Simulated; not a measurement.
# Y4Ge8Pt4, BLYP: a self-consistent calculation at fixed positions

Program: an electronic-structure code (development build), plane waves with its own PAW datasets. The cell is a known structure type with other elements put in, at an estimated volume, with no exact symmetry. It was generated, and needn't be a real material.

## Input

Lengths are in Å, energies in eV and positions fractional. Keys for the starting density, mixing and convergence are left out.

```yaml
crystal:
  lattice:
    - [0.01548326, -0.10800517, 8.9039153]
    - [4.34698883, -0.03131313, 0.00762042]
    - [2.10600909, 8.33136621, -4.54957252]
  atoms:
    - { symbol: "Y", position: [0.717388, 0.795231, 0.436643] }
    - { symbol: "Y", position: [0.251455, 0.218994, 0.550884] }
    - { symbol: Ge, position: [0.573092, 0.439222, 0.138498] }
    - { symbol: Ge, position: [0.452891, 0.531105, 0.854094] }
    - { symbol: "Y", position: [0.327309, 0.964162, 0.00045] }
    - { symbol: "Y", position: [0.752301, 0.991052, 0.022487] }
    - { symbol: Ge, position: [0.663692, 0.232032, 0.601188] }
    - { symbol: Ge, position: [0.072738, 0.784358, 0.405279] }
    - { symbol: Ge, position: [0.366732, 0.751599, 0.396373] }
    - { symbol: Ge, position: [0.951213, 0.159779, 0.60321] }
    - { symbol: Pt, position: [0.373381, 0.366059, 0.269146] }
    - { symbol: Pt, position: [0.104357, 0.642822, 0.725092] }
    - { symbol: Pt, position: [0.610137, 0.626119, 0.719982] }
    - { symbol: Pt, position: [0.894619, 0.364564, 0.288964] }
    - { symbol: Ge, position: [0.053929, 0.396336, 0.156649] }
    - { symbol: Ge, position: [0.947856, 0.548915, 0.838943] }
kpoints:
  mp_grid: { grid: [3, 4, 2], shift: [0.0, 0.0, 0.5] }
magnetization:
  spin_polarized: false
scf:
  occupations: { method: fermi_dirac }
  lower_state_search: "off"
hamiltonian:
  pseudopotentials: { kind: paw }
  xc: blyp
basis:
  ecutwfc: 420
```

## Result

- Free energy: -100090.8773 eV per cell, -6255.6798 eV per atom (its zero depends on the PAW datasets)
- Energy extrapolated to zero smearing: -100090.7664 eV per cell
- Valence electrons: 228
- k-points at the start of the run: 12
- Spin: not polarised

Electrons near each atom are the smooth valence density's integral over a sphere (radii in Å: Y 1.40, Ge 1.40, Pt 1.40). The spheres may overlap, only waves up to 11 Å⁻¹ are summed, and the values aren't ionic charges.

| Atom | Electrons |
|---|---|
| Y 1 | 8.98 |
| Y 2 | 9.06 |
| Ge 3 | 13.30 |
| Ge 4 | 13.32 |
| Y 5 | 8.87 |
| Y 6 | 8.84 |
| Ge 7 | 13.15 |
| Ge 8 | 13.24 |
| Ge 9 | 13.23 |
| Ge 10 | 13.30 |
| Pt 11 | 17.17 |
| Pt 12 | 17.34 |
| Pt 13 | 17.16 |
| Pt 14 | 17.30 |
| Ge 15 | 13.17 |
| Ge 16 | 13.30 |

Long-wave Fourier components of the smooth valence density, as the integral over the cell of the density times exp(-iG·r), in electrons:

| h k l | d, Å | Re | Im |
|---|---|---|---|
| 0 0 1 | 8.290 | -22.4 | -1.02 |
| 1 0 -1 | 7.924 | -0.83 | 0.10 |
| 1 0 0 | 7.765 | 4.59 | 1.22 |
| 1 0 -2 | 4.748 | -25.7 | 2.27 |
| 1 0 1 | 4.645 | -23.0 | 2.60 |
| 2 0 -1 | 4.451 | -21.0 | 1.57 |
| 0 1 0 | 4.219 | -50.8 | -2.08 |
| 0 1 1 | 4.190 | -38.7 | -3.15 |
| 0 0 2 | 4.145 | -27.1 | -1.55 |
| 2 0 -2 | 3.962 | 12.8 | -2.40 |
| 1 1 0 | 3.911 | 16.5 | -3.00 |
| 1 -1 -1 | 3.901 | -1.28 | -3.90 |
| 2 0 0 | 3.882 | 27.9 | -0.57 |
| 1 1 -1 | 3.570 | -11.2 | -4.09 |

This state isn't known to be the ground state.
